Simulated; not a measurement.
# Mn4C4O12, PBE: a self-consistent calculation at fixed positions

Program: an electronic-structure code (development build), plane waves with its own PAW datasets. The cell matches entry 9000097 of the Crystallography Open Database, at 0.964 times its volume per atom.

## Input

Lengths are in Å, energies in eV and positions fractional. Keys for the starting density, mixing and convergence are left out.

```yaml
crystal:
  lattice:
    - [4.71854346, 2.72425237, 10.3146564]
    - [-2.35927173, 1.36212618, 5.1573282]
    - [0.0, -2.72425237, 5.1573282]
  atoms:
    - { symbol: Mn, position: [0.0, 0.0, 0.0] }
    - { symbol: Mn, position: [0.5, 0.0, 0.0] }
    - { symbol: Mn, position: [0.25, 0.5, 0.5] }
    - { symbol: Mn, position: [0.75, 0.5, 0.5] }
    - { symbol: C, position: [0.125, 0.25, 0.25] }
    - { symbol: C, position: [0.625, 0.25, 0.25] }
    - { symbol: C, position: [0.375, 0.75, 0.75] }
    - { symbol: C, position: [0.875, 0.75, 0.75] }
    - { symbol: O, position: [0.2596, 0.9808, 0.25] }
    - { symbol: O, position: [0.7596, 0.9808, 0.25] }
    - { symbol: O, position: [0.125, 0.5192, 0.9808] }
    - { symbol: O, position: [0.625, 0.5192, 0.9808] }
    - { symbol: O, position: [0.4904, 0.25, 0.5192] }
    - { symbol: O, position: [0.9904, 0.25, 0.5192] }
    - { symbol: O, position: [0.2404, 0.0192, 0.75] }
    - { symbol: O, position: [0.7404, 0.0192, 0.75] }
    - { symbol: O, position: [0.375, 0.4808, 0.0192] }
    - { symbol: O, position: [0.875, 0.4808, 0.0192] }
    - { symbol: O, position: [0.0096, 0.75, 0.4808] }
    - { symbol: O, position: [0.5096, 0.75, 0.4808] }
kpoints:
  mp_grid: { grid: [3, 5, 5], shift: [0.5, 0.0, 0.0] }
magnetization:
  spin_polarized: true
scf:
  occupations: { method: fermi_dirac }
hamiltonian:
  pseudopotentials: { kind: paw }
  xc: pbe
basis:
  ecutwfc: 420
```

## Result

- Free energy: -23406.7454 eV per cell, -1170.3373 eV per atom (its zero depends on the PAW datasets)
- Energy extrapolated to zero smearing: -23406.7453 eV per cell
- Valence electrons: 148
- k-points at the start of the run: 38 (the crystal's symmetry wasn't imposed)
- Spin: collinear
- Total spin moment of the cell: about 0.0 μB

Electrons near each atom are the smooth valence density's integral over a sphere (radii in Å: Mn 1.40, C 1.06, O 0.95). The spheres may overlap, only waves up to 11 Å⁻¹ are summed, and the values aren't ionic charges. The spin moments are the program's own, from other spheres that don't overlap.

| Atom | Electrons | Spin moment, μB |
|---|---|---|
| Mn 1 | 14.14 | 4.14 |
| Mn 2 | 14.14 | 4.14 |
| Mn 3 | 14.14 | -4.14 |
| Mn 4 | 14.14 | -4.14 |
| C 5 | 6.17 | 0.00 |
| C 6 | 6.17 | 0.00 |
| C 7 | 6.17 | 0.00 |
| C 8 | 6.17 | 0.00 |
| O 9 | 6.01 | 0.00 |
| O 10 | 6.01 | 0.00 |
| O 11 | 6.01 | 0.00 |
| O 12 | 6.01 | 0.00 |
| O 13 | 6.01 | 0.00 |
| O 14 | 6.01 | 0.00 |
| O 15 | 6.01 | 0.00 |
| O 16 | 6.01 | 0.00 |
| O 17 | 6.01 | 0.00 |
| O 18 | 6.01 | 0.00 |
| O 19 | 6.01 | 0.00 |
| O 20 | 6.01 | 0.00 |

Long-wave Fourier components of the smooth valence density, as its integral over the cell times exp(-iG·r), in electrons:

| h k l | d, Å | Re | Im |
|---|---|---|---|
| 2 1 0 | 3.613 | 20.8 | 0.00 |
| 0 1 1 | 3.613 | 20.8 | 0.00 |
| 2 0 1 | 3.613 | 20.8 | 0.00 |
| 2 1 2 | 2.809 | 60.1 | 0.00 |
| 4 1 1 | 2.809 | 60.1 | 0.00 |
| 2 2 1 | 2.809 | 60.1 | 0.00 |
| 4 2 2 | 2.579 | -17.4 | 0.00 |
| 2 0 -1 | 2.359 | 23.1 | 0.00 |
| 0 1 -1 | 2.359 | 23.1 | 0.00 |
| 2 -1 0 | 2.359 | 23.1 | 0.00 |
| 0 1 2 | 2.145 | -29.7 | 0.00 |
| 4 1 0 | 2.145 | 29.7 | 0.00 |
| 2 0 2 | 2.145 | 29.7 | 0.00 |
| 2 2 0 | 2.145 | -29.7 | 0.00 |

This state isn't known to be the ground state.
